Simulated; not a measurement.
# Ag2LiSn, PBE: a self-consistent calculation at fixed positions

Program: an electronic-structure code (development build), plane waves with its own PAW datasets. The cell is a crystal's, with a point defect. It was generated, and needn't be a real material.

## Input

Lengths are in Å, energies in eV and positions fractional. Keys for the starting density, mixing and convergence are left out.

```yaml
crystal:
  lattice:
    - [0.063745, 3.342247, 3.294643]
    - [3.442375, 0.000117, 3.35827]
    - [3.395575, 3.359073, 0.046918]
  atoms:
    - { symbol: Ag, position: [0.235169, 0.185446, 0.320789] }
    - { symbol: Li, position: [0.780339, 0.71589, 0.814765] }
    - { symbol: Sn, position: [0.450149, 0.504738, 0.546973] }
    - { symbol: Ag, position: [0.02471, 0.004749, 0.015836] }
kpoints:
  mp_grid: { grid: [5, 5, 5], shift: [0.0, 0.0, 0.0] }
magnetization:
  spin_polarized: false
scf:
  occupations: { method: fermi_dirac }
  lower_state_search: "off"
hamiltonian:
  pseudopotentials: { kind: paw }
  xc: pbe
basis:
  ecutwfc: 420
```

## Result

- Free energy: -21410.4535 eV per cell, -5352.6134 eV per atom (its zero depends on the PAW datasets)
- Energy extrapolated to zero smearing: -21410.4302 eV per cell
- Valence electrons: 55
- k-points at the start of the run: 63
- Spin: not polarised

Electrons near each atom are the smooth valence density's integral over a sphere (radii in Å: Ag 1.40, Li 1.40, Sn 1.40). The spheres may overlap, only waves up to 11 Å⁻¹ are summed, and the values aren't ionic charges.

| Atom | Electrons |
|---|---|
| Ag 1 | 18.14 |
| Li 2 | 2.77 |
| Sn 3 | 12.25 |
| Ag 4 | 18.04 |

Long-wave Fourier components of the smooth valence density, as the integral over the cell of the density times exp(-iG·r), in electrons:

| h k l | d, Å | Re | Im |
|---|---|---|---|
| 0 1 0 | 3.906 | 10.2 | -11.6 |
| 1 1 1 | 3.906 | 2.68 | 8.73 |
| 0 0 1 | 3.834 | -0.24 | -9.87 |
| 1 0 0 | 3.808 | 6.93 | -17.7 |
| 0 1 1 | 3.386 | 6.47 | -3.72 |
| 1 0 1 | 3.350 | 7.69 | 2.54 |
| 1 1 0 | 3.302 | 7.93 | -6.53 |
| 1 2 1 | 2.404 | 27.3 | 0.85 |
| 1 1 2 | 2.388 | 26.4 | -10.9 |
| 1 -1 0 | 2.375 | 27.4 | -2.93 |
| 0 1 -1 | 2.358 | 24.3 | 10.9 |
| 2 1 1 | 2.346 | 26.5 | -1.83 |
| 1 0 -1 | 2.326 | 25.3 | 8.47 |
| 1 2 2 | 2.056 | 3.81 | -9.08 |

This state isn't known to be the ground state.
